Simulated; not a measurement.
# Cs2Sb6Pt, a composed functional: a self-consistent calculation at fixed positions

Program: an electronic-structure code (development build), plane waves with its own PAW datasets. The cell is a known structure type with other elements put in, then strained and with its atoms displaced. It was generated, and needn't be a real material.

## Input

Lengths are in Å, energies in eV and positions fractional. Keys for the starting density, mixing and convergence are left out.

```yaml
crystal:
  lattice:
    - [-0.235976, 5.184773, 5.221992]
    - [5.151512, -0.168367, 5.154382]
    - [5.130586, 5.096236, -0.14744]
  atoms:
    - { symbol: Cs, position: [0.205329, 0.252616, 0.233496] }
    - { symbol: Cs, position: [0.757999, 0.770672, 0.7205] }
    - { symbol: Sb, position: [0.250035, 0.270344, 0.715059] }
    - { symbol: Sb, position: [0.768374, 0.755846, 0.233585] }
    - { symbol: Sb, position: [0.731376, 0.267599, 0.227255] }
    - { symbol: Sb, position: [0.222963, 0.772912, 0.765151] }
    - { symbol: Sb, position: [0.231548, 0.754843, 0.266557] }
    - { symbol: Sb, position: [0.719176, 0.239037, 0.779555] }
    - { symbol: Pt, position: [0.998008, 0.019173, 0.981464] }
kpoints:
  mp_grid: { grid: [3, 3, 3], shift: [0.5, 0.5, 0.0] }
magnetization:
  spin_polarized: false
scf:
  occupations: { method: methfessel_paxton, width: 0.0166 }
  lower_state_search: "off"
hamiltonian:
  pseudopotentials: { kind: paw }
  xc: { exchange: r2scan, correlation: pbesol }
basis:
  ecutwfc: 500
```

## Result

- Free energy: -62991.2069 eV per cell, -6999.0230 eV per atom (its zero depends on the PAW datasets)
- Energy extrapolated to zero smearing: -62991.2069 eV per cell
- Valence electrons: 126
- k-points at the start of the run: 14
- Spin: not polarised

Electrons near each atom are the smooth valence density's integral over a sphere (radii in Å: Cs 1.40, Sb 1.40, Pt 1.40). The spheres may overlap, only waves up to 11 Å⁻¹ are summed, and the values aren't ionic charges.

| Atom | Electrons |
|---|---|
| Cs 1 | 6.76 |
| Cs 2 | 6.76 |
| Sb 3 | 12.96 |
| Sb 4 | 13.00 |
| Sb 5 | 12.99 |
| Sb 6 | 13.09 |
| Sb 7 | 12.96 |
| Sb 8 | 13.03 |
| Pt 9 | 17.45 |

Long-wave Fourier components of the smooth valence density, as its integral over the cell times exp(-iG·r), in electrons:

| h k l | d, Å | Re | Im |
|---|---|---|---|
| 1 0 0 | 6.209 | 19.2 | 0.30 |
| 0 1 0 | 6.105 | 16.9 | -1.87 |
| 0 0 1 | 6.071 | 17.7 | 1.41 |
| 1 1 1 | 5.848 | 16.6 | -0.19 |
| 1 1 0 | 5.258 | 27.5 | 5.93 |
| 0 1 1 | 5.251 | 27.6 | 0.43 |
| 1 0 1 | 5.220 | 27.1 | 5.18 |
| 1 -1 0 | 3.797 | 1.30 | -4.58 |
| 1 0 -1 | 3.795 | 0.34 | 6.65 |
| 0 1 -1 | 3.736 | 0.74 | -6.37 |
| 2 1 1 | 3.674 | -0.20 | 3.32 |
| 1 2 1 | 3.641 | 0.23 | 3.48 |
| 1 1 2 | 3.614 | -0.05 | 8.92 |
| 1 -1 -1 | 3.241 | 8.11 | -0.80 |

This state isn't known to be the ground state.
